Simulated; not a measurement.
# Li12F11, PBE: a self-consistent calculation at fixed positions

Program: an electronic-structure code (development build), plane waves with its own PAW datasets. The cell is a crystal's, with a point defect. It was generated, and needn't be a real material.

## Input

Lengths are in Å, energies in eV and positions fractional. Keys for the starting density, mixing and convergence are left out.

```yaml
crystal:
  lattice:
    - [0.0, 4.05196112, 4.05196112]
    - [4.05196112, 0.0, 4.05196112]
    - [6.07794168, 6.07794168, 0.0]
  atoms:
    - { symbol: Li, position: [0.0, 0.0, 0.0] }
    - { symbol: Li, position: [0.0, 0.0, 0.333333333] }
    - { symbol: Li, position: [0.0, 0.0, 0.666666667], spin: 0.1667 }
    - { symbol: Li, position: [0.0, 0.5, 0.0], spin: 0.1667 }
    - { symbol: Li, position: [0.0, 0.5, 0.333333333] }
    - { symbol: Li, position: [0.0, 0.5, 0.666666667], spin: 0.1667 }
    - { symbol: Li, position: [0.5, 0.0, 0.0], spin: 0.1667 }
    - { symbol: Li, position: [0.5, 0.0, 0.333333333] }
    - { symbol: Li, position: [0.5, 0.0, 0.666666667], spin: 0.1667 }
    - { symbol: Li, position: [0.5, 0.5, 0.0], spin: 0.1667 }
    - { symbol: Li, position: [0.5, 0.5, 0.333333333] }
    - { symbol: Li, position: [0.5, 0.5, 0.666666667] }
    - { symbol: F, position: [0.25, 0.25, 0.166666667] }
    - { symbol: F, position: [0.25, 0.25, 0.5] }
    - { symbol: F, position: [0.25, 0.25, 0.833333333] }
    - { symbol: F, position: [0.25, 0.75, 0.166666667] }
    - { symbol: F, position: [0.25, 0.75, 0.5] }
    - { symbol: F, position: [0.25, 0.75, 0.833333333] }
    - { symbol: F, position: [0.75, 0.25, 0.166666667] }
    - { symbol: F, position: [0.75, 0.25, 0.5] }
    - { symbol: F, position: [0.75, 0.25, 0.833333333] }
    - { symbol: F, position: [0.75, 0.75, 0.166666667] }
    - { symbol: F, position: [0.75, 0.75, 0.5] }
kpoints:
  mp_grid: { grid: [4, 4, 3], shift: [0.5, 0.5, 0.0] }
magnetization:
  spin_polarized: true
scf:
  occupations: { method: fermi_dirac, width: 0.0185 }
hamiltonian:
  pseudopotentials: { kind: paw }
  xc: pbe
basis:
  ecutwfc: 420
```

## Result

- Free energy: -11381.4831 eV per cell, -494.8471 eV per atom (its zero depends on the PAW datasets)
- Energy extrapolated to zero smearing: -11381.4831 eV per cell
- Valence electrons: 113
- k-points at the start of the run: 16
- Spin: collinear
- Total spin moment of the cell: about 1.0 μB

Electrons near each atom are the smooth valence density's integral over a sphere (radii in Å: Li 1.40, F 0.96). The spheres may overlap, only waves up to 11 Å⁻¹ are summed, and the values aren't ionic charges. The spin moments are the program's own, from other spheres that don't overlap.

| Atom | Electrons | Spin moment, μB |
|---|---|---|
| Li 1 | 3.54 | 0.00 |
| Li 2 | 3.53 | 0.00 |
| Li 3 | 3.38 | 0.02 |
| Li 4 | 3.38 | 0.02 |
| Li 5 | 3.54 | 0.00 |
| Li 6 | 3.38 | 0.02 |
| Li 7 | 3.38 | 0.02 |
| Li 8 | 3.54 | 0.00 |
| Li 9 | 3.38 | 0.02 |
| Li 10 | 3.38 | 0.02 |
| Li 11 | 3.53 | 0.00 |
| Li 12 | 3.54 | 0.00 |
| F 13 | 6.75 | 0.00 |
| F 14 | 6.75 | 0.00 |
| F 15 | 6.75 | 0.02 |
| F 16 | 6.75 | 0.01 |
| F 17 | 6.75 | 0.01 |
| F 18 | 6.75 | 0.02 |
| F 19 | 6.75 | 0.01 |
| F 20 | 6.75 | 0.01 |
| F 21 | 6.75 | 0.02 |
| F 22 | 6.75 | 0.01 |
| F 23 | 6.75 | 0.01 |

Long-wave Fourier components of the smooth valence density, as its integral over the cell times exp(-iG·r), in electrons:

| h k l | d, Å | Re | Im |
|---|---|---|---|
| 0 0 1 | 7.018 | -3.33 | -5.77 |
| 1 1 1 | 4.963 | 3.18 | 5.51 |
| 0 1 0 | 4.679 | 0.00 | -6.29 |
| 0 1 1 | 4.679 | 5.44 | -3.14 |
| 1 0 0 | 4.679 | 0.00 | -6.29 |
| 1 0 1 | 4.679 | 5.44 | -3.14 |
| 1 1 2 | 4.052 | -3.04 | 5.26 |
| 1 1 0 | 4.052 | 6.08 | 0.00 |
| 0 0 2 | 3.509 | 2.90 | -5.03 |
| 0 1 2 | 3.404 | 4.97 | 2.87 |
| 1 0 2 | 3.404 | 4.97 | 2.87 |
| 0 1 -1 | 3.404 | -4.96 | -2.86 |
| 1 0 -1 | 3.404 | -4.96 | -2.86 |
| 1 1 3 | 2.865 | -5.28 | 0.00 |

This state isn't known to be the ground state.
